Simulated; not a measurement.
# Mn2V2O7F, a composed functional: a self-consistent calculation at fixed positions

Program: an electronic-structure code (development build), plane waves with its own PAW datasets. The cell is a crystal's, with a point defect. It was generated, and needn't be a real material.

## Input

Lengths are in Å, energies in eV and positions fractional. Keys for the starting density, mixing and convergence are left out.

```yaml
crystal:
  lattice:
    - [3.385899, 4.593461, -0.090732]
    - [3.442433, -4.637027, -0.01863]
    - [1.265284, 0.032344, -5.070974]
  atoms:
    - { symbol: Mn, position: [0.316084, 0.696347, 0.497014] }
    - { symbol: Mn, position: [0.686211, 0.319709, 0.494748] }
    - { symbol: V, position: [0.232973, 0.230815, 0.106719] }
    - { symbol: V, position: [0.759502, 0.766201, 0.905155] }
    - { symbol: O, position: [0.996676, 0.000863, 0.994841] }
    - { symbol: O, position: [0.409745, 0.404203, 0.783755] }
    - { symbol: O, position: [0.586915, 0.589701, 0.227486] }
    - { symbol: O, position: [0.393261, 0.066699, 0.288276] }
    - { symbol: O, position: [0.930235, 0.607383, 0.714258] }
    - { symbol: O, position: [0.612111, 0.945779, 0.71248] }
    - { symbol: O, position: [0.068581, 0.392426, 0.282023] }
    - { symbol: F, position: [0.812851, 0.835208, 0.367706] }
kpoints:
  mp_grid: { grid: [4, 4, 4], shift: [0.0, 0.5, 0.0] }
magnetization:
  spin_polarized: false
scf:
  occupations: { method: cold, width: 0.0151 }
  lower_state_search: "off"
hamiltonian:
  pseudopotentials: { kind: paw }
  xc: { exchange: { rpbe: 0.36, rpw86: 0.64 }, correlation: lda }
basis:
  ecutwfc: 420
```

## Result

- Free energy: -18667.2890 eV per cell, -1555.6074 eV per atom (its zero depends on the PAW datasets)
- Energy extrapolated to zero smearing: -18667.2891 eV per cell
- Valence electrons: 105
- k-points at the start of the run: 32
- Spin: not polarised

Electrons near each atom are the smooth valence density's integral over a sphere (radii in Å: Mn 1.40, V 1.40, O 0.95, F 0.96). The spheres may overlap, only waves up to 11 Å⁻¹ are summed, and the values aren't ionic charges.

| Atom | Electrons |
|---|---|
| Mn 1 | 13.86 |
| Mn 2 | 13.90 |
| V 3 | 13.72 |
| V 4 | 13.60 |
| O 5 | 5.71 |
| O 6 | 5.66 |
| O 7 | 5.67 |
| O 8 | 5.64 |
| O 9 | 5.62 |
| O 10 | 5.60 |
| O 11 | 5.65 |
| F 12 | 6.68 |

Long-wave Fourier components of the smooth valence density, as its integral over the cell times exp(-iG·r), in electrons:

| h k l | d, Å | Re | Im |
|---|---|---|---|
| 0 1 0 | 5.409 | -6.07 | 5.51 |
| 1 0 0 | 5.327 | -8.26 | 6.35 |
| 0 0 1 | 5.050 | -10.3 | -5.97 |
| 1 -1 0 | 4.614 | 15.5 | 0.34 |
| 1 0 1 | 4.142 | 0.27 | -5.17 |
| 0 1 1 | 4.130 | -0.46 | -5.68 |
| 1 -1 1 | 3.434 | 34.8 | -3.85 |
| 1 -1 -1 | 3.380 | 33.2 | 4.99 |
| 0 1 -1 | 3.368 | 21.4 | -1.94 |
| 1 0 -1 | 3.322 | 22.4 | -2.02 |
| 1 1 0 | 3.299 | -8.37 | 3.53 |
| 1 1 1 | 3.160 | -34.7 | 0.43 |
| 1 -2 0 | 2.805 | 18.1 | -2.11 |
| 2 -1 0 | 2.771 | 15.7 | 5.95 |

This state isn't known to be the ground state.
